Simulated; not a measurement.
# TeTm2Rh3C, r2SCAN: a self-consistent calculation at fixed positions

Program: an electronic-structure code (development build), plane waves with its own PAW datasets. The cell is a stack of two films. It was generated, and needn't be a real material.

## Input

Lengths are in Å, energies in eV and positions fractional. Keys for the starting density, mixing and convergence are left out.

```yaml
crystal:
  lattice:
    - [4.280475, -0.024363, 0.006974]
    - [-0.024363, 4.314714, -0.014487]
    - [0.012027, -0.024982, 7.463665]
  atoms:
    - { symbol: Te, position: [0.309773, 0.29255, 0.235245] }
    - { symbol: Tm, position: [0.772114, 0.802943, 0.246166] }
    - { symbol: Tm, position: [0.615795, 0.923758, 0.616082] }
    - { symbol: Rh, position: [0.644219, 0.413629, 0.865034] }
    - { symbol: Rh, position: [0.117546, 0.931029, 0.867292] }
    - { symbol: Rh, position: [0.137121, 0.429431, 0.62502] }
    - { symbol: C, position: [0.120682, 0.43427, 0.86598] }
kpoints:
  mp_grid: { grid: [4, 4, 3], shift: [0.5, 0.5, 0.5] }
magnetization:
  spin_polarized: false
scf:
  occupations: { method: fermi_dirac }
  lower_state_search: standard
hamiltonian:
  pseudopotentials: { kind: paw }
  xc: r2scan
basis:
  ecutwfc: 500
```

## Result

- Free energy: -52338.3482 eV per cell, -7476.9069 eV per atom (its zero depends on the PAW datasets)
- Energy extrapolated to zero smearing: -52338.0099 eV per cell
- Valence electrons: 117
- k-points at the start of the run: 24
- Spin: not polarised

Electrons near each atom are the smooth valence density's integral over a sphere (radii in Å: Te 1.40, Tm 1.40, Rh 1.40, C 1.06). The spheres may overlap, only waves up to 11 Å⁻¹ are summed, and the values aren't ionic charges.

| Atom | Electrons |
|---|---|
| Te 1 | 14.24 |
| Tm 2 | 20.90 |
| Tm 3 | 20.98 |
| Rh 4 | 16.35 |
| Rh 5 | 16.31 |
| Rh 6 | 16.63 |
| C 7 | 4.02 |

Long-wave Fourier components of the smooth valence density, as its integral over the cell times exp(-iG·r), in electrons:

| h k l | d, Å | Re | Im |
|---|---|---|---|
| 0 0 1 | 7.463 | -1.75 | 15.8 |
| 0 1 0 | 4.314 | 5.20 | 6.27 |
| 1 0 0 | 4.280 | -3.15 | 8.87 |
| 0 1 -1 | 3.746 | -11.0 | -2.42 |
| 0 0 2 | 3.732 | -29.7 | -5.36 |
| 0 1 1 | 3.724 | 1.18 | -6.17 |
| 1 0 1 | 3.718 | 12.4 | -1.73 |
| 1 0 -1 | 3.708 | -0.10 | -4.11 |
| 1 -1 0 | 3.056 | 21.2 | 8.63 |
| 1 1 0 | 3.022 | -28.6 | 14.8 |
| 1 -1 1 | 2.835 | 8.66 | -55.2 |
| 0 1 -2 | 2.832 | -4.23 | 0.58 |
| 1 -1 -1 | 2.821 | 11.3 | -3.07 |
| 1 0 2 | 2.817 | 1.53 | 1.95 |

This state isn't known to be the ground state.
